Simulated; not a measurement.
# Ge12Zr2Co12Ni, a composed functional: a self-consistent calculation at fixed positions

Program: an electronic-structure code (development build), plane waves with its own PAW datasets. The cell is a crystal's, with a point defect. It was generated, and needn't be a real material.

## Input

Lengths are in Å, energies in eV and positions fractional. Keys for the starting density, mixing and convergence are left out.

```yaml
crystal:
  lattice:
    - [7.744423, 4.31346, 0.121086]
    - [-2.562005, 4.279739, 0.156402]
    - [2.563966, 4.559493, 8.158997]
  atoms:
    - { symbol: Ge, position: [0.183182, 0.511338, 0.997666] }
    - { symbol: Ge, position: [0.677068, 0.997461, 0.996766] }
    - { symbol: Ge, position: [0.33052, 0.989542, 0.996032] }
    - { symbol: Ge, position: [0.835111, 0.51575, 0.001392] }
    - { symbol: Ge, position: [0.334672, 0.340675, 0.338992] }
    - { symbol: Ge, position: [0.820562, 0.830949, 0.337353] }
    - { symbol: Ge, position: [0.171155, 0.192846, 0.649321] }
    - { symbol: Ge, position: [0.669542, 0.692749, 0.656107] }
    - { symbol: Zr, position: [0.012518, 0.988398, 0.999298] }
    - { symbol: Zr, position: [0.517209, 0.492508, 0.997299] }
    - { symbol: Co, position: [0.115932, 0.635782, 0.250346] }
    - { symbol: Co, position: [0.622063, 0.123374, 0.251831] }
    - { symbol: Co, position: [0.106415, 0.120685, 0.2573] }
    - { symbol: Co, position: [0.632045, 0.613988, 0.25052] }
    - { symbol: Co, position: [0.366656, 0.862133, 0.268898] }
    - { symbol: Co, position: [0.875064, 0.366948, 0.24406] }
    - { symbol: Co, position: [0.12772, 0.621534, 0.745485] }
    - { symbol: Co, position: [0.620217, 0.13171, 0.745899] }
    - { symbol: Co, position: [0.366028, 0.362551, 0.756135] }
    - { symbol: Co, position: [0.87614, 0.865251, 0.734874] }
    - { symbol: Co, position: [0.375448, 0.886539, 0.751342] }
    - { symbol: Co, position: [0.881539, 0.369729, 0.742209] }
    - { symbol: Ge, position: [0.40289, 0.744408, 0.511004] }
    - { symbol: Ge, position: [0.90821, 0.213421, 0.512077] }
    - { symbol: Ge, position: [0.08441, 0.756434, 0.492251] }
    - { symbol: Ge, position: [0.592277, 0.243966, 0.491822] }
    - { symbol: Ni, position: [0.871584, 0.584511, 0.51279] }
kpoints:
  mp_grid: { grid: [3, 4, 3], shift: [0.5, 0.5, 0.0] }
magnetization:
  spin_polarized: false
scf:
  occupations: { method: fermi_dirac, width: 0.0473 }
  lower_state_search: "off"
hamiltonian:
  pseudopotentials: { kind: paw }
  xc:
    exchange: { pbe: { weight: 1.0, kappa: 1.018, mu: 0.2646 } }
    correlation: pbesol
basis:
  ecutwfc: 420
```

## Result

- Free energy: -128017.3426 eV per cell, -4741.3831 eV per atom (its zero depends on the PAW datasets)
- Energy extrapolated to zero smearing: -128017.2772 eV per cell
- Valence electrons: 414
- k-points at the start of the run: 18
- Spin: not polarised

Electrons near each atom are the smooth valence density's integral over a sphere (radii in Å: Ge 1.40, Zr 1.40, Co 1.39, Ni 1.38). The spheres may overlap, only waves up to 11 Å⁻¹ are summed, and the values aren't ionic charges.

| Atom | Electrons |
|---|---|
| Ge 1 | 13.36 |
| Ge 2 | 13.26 |
| Ge 3 | 13.35 |
| Ge 4 | 13.33 |
| Ge 5 | 13.17 |
| Ge 6 | 13.67 |
| Ge 7 | 13.16 |
| Ge 8 | 13.95 |
| Zr 9 | 10.07 |
| Zr 10 | 10.04 |
| Co 11 | 17.13 |
| Co 12 | 17.08 |
| Co 13 | 17.05 |
| Co 14 | 17.12 |
| Co 15 | 17.04 |
| Co 16 | 17.10 |
| Co 17 | 17.06 |
| Co 18 | 17.10 |
| Co 19 | 17.06 |
| Co 20 | 17.19 |
| Co 21 | 17.13 |
| Co 22 | 17.23 |
| Ge 23 | 13.24 |
| Ge 24 | 14.12 |
| Ge 25 | 13.95 |
| Ge 26 | 13.24 |
| Ni 27 | 20.07 |

Long-wave Fourier components of the smooth valence density, as its integral over the cell times exp(-iG·r), in electrons:

| h k l | d, Å | Re | Im |
|---|---|---|---|
| 0 0 1 | 8.006 | -29.3 | 2.06 |
| 1 0 1 | 7.846 | -9.78 | -13.4 |
| 1 0 0 | 7.659 | 14.7 | 13.0 |
| 0 1 1 | 4.840 | 10.2 | -6.71 |
| 0 1 0 | 4.673 | -10.5 | 10.6 |
| 1 0 2 | 4.630 | 18.5 | 0.02 |
| 1 0 -1 | 4.515 | -14.9 | -10.4 |
| 2 0 1 | 4.429 | -44.1 | -19.1 |
| 1 -1 0 | 4.401 | -43.6 | -15.0 |
| 1 1 1 | 4.281 | -26.5 | -8.64 |
| 0 0 2 | 4.003 | -68.7 | -3.15 |
| 1 -1 -1 | 3.925 | -1.14 | 10.9 |
| 2 0 2 | 3.923 | -11.5 | 12.7 |
| 1 1 2 | 3.885 | -16.6 | 1.14 |

This state isn't known to be the ground state.
